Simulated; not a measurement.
# Co4TbLi, PBE: a self-consistent calculation at fixed positions

Program: an electronic-structure code (development build), plane waves with its own PAW datasets. The cell is a known structure type with other elements put in, at an estimated volume. It was generated, and needn't be a real material.

## Input

Lengths are in Å, energies in eV and positions fractional. Keys for the starting density, mixing and convergence are left out.

```yaml
crystal:
  lattice:
    - [3.91694787, 0.0, 0.0]
    - [-1.95847393, 3.39217755, 0.0]
    - [0.0, 0.0, 6.23510488]
  atoms:
    - { symbol: Co, position: [0.6667, 0.3333, 0.22249] }
    - { symbol: Co, position: [0.6666, 0.3333, 0.77751] }
    - { symbol: Co, position: [0.3333, 0.6667, 0.30839] }
    - { symbol: Co, position: [0.3334, 0.6667, 0.69161] }
    - { symbol: Tb, position: [0.0, 0.0, 0.0] }
    - { symbol: Li, position: [0.0, 0.0, 0.5] }
kpoints:
  mp_grid: { grid: [5, 5, 3], shift: [0.0, 0.0, 0.0] }
magnetization:
  spin_polarized: true
scf:
  occupations: { method: fermi_dirac }
hamiltonian:
  pseudopotentials: { kind: paw }
  xc: pbe
basis:
  ecutwfc: 420
```

## Result

- Free energy: -30651.9637 eV per cell, -5108.6606 eV per atom (its zero depends on the PAW datasets)
- Energy extrapolated to zero smearing: -30651.8261 eV per cell
- Valence electrons: 90
- k-points at the start of the run: 24
- Spin: collinear
- Total spin moment of the cell: about 11.2 μB

Electrons near each atom are the smooth valence density's integral over a sphere (radii in Å: Co 1.39, Tb 1.40, Li 1.40). The spheres may overlap, only waves up to 11 Å⁻¹ are summed, and the values aren't ionic charges. The spin moments are the program's own, from other spheres that don't overlap.

| Atom | Electrons | Spin moment, μB |
|---|---|---|
| Co 1 | 16.81 | 1.36 |
| Co 2 | 16.81 | 1.36 |
| Co 3 | 16.75 | 1.48 |
| Co 4 | 16.75 | 1.48 |
| Tb 5 | 17.11 | 5.88 |
| Li 6 | 3.15 | -0.04 |

Long-wave Fourier components of the smooth valence density, as its integral over the cell times exp(-iG·r), in electrons:

| h k l | d, Å | Re | Im |
|---|---|---|---|
| 0 0 1 | 6.235 | 8.07 | 0.00 |
| 0 1 0 | 3.392 | -12.0 | -0.02 |
| 1 0 0 | 3.392 | -12.0 | 0.02 |
| 1 -1 0 | 3.392 | -12.0 | -0.02 |
| 0 0 2 | 3.118 | -29.4 | 0.00 |
| 0 1 1 | 2.980 | 11.9 | -11.5 |
| 0 1 -1 | 2.980 | 11.9 | -11.5 |
| 1 0 1 | 2.980 | 11.9 | 11.5 |
| 1 0 -1 | 2.980 | 11.9 | 11.5 |
| 1 -1 1 | 2.980 | 11.9 | -11.5 |
| 1 -1 -1 | 2.980 | 11.9 | -11.5 |
| 0 1 2 | 2.295 | 28.5 | 3.61 |
| 0 1 -2 | 2.295 | 28.5 | 3.61 |
| 1 0 2 | 2.295 | 28.5 | -3.61 |

This state isn't known to be the ground state. An open f shell has many self-consistent states, and a run often ends in a higher one.
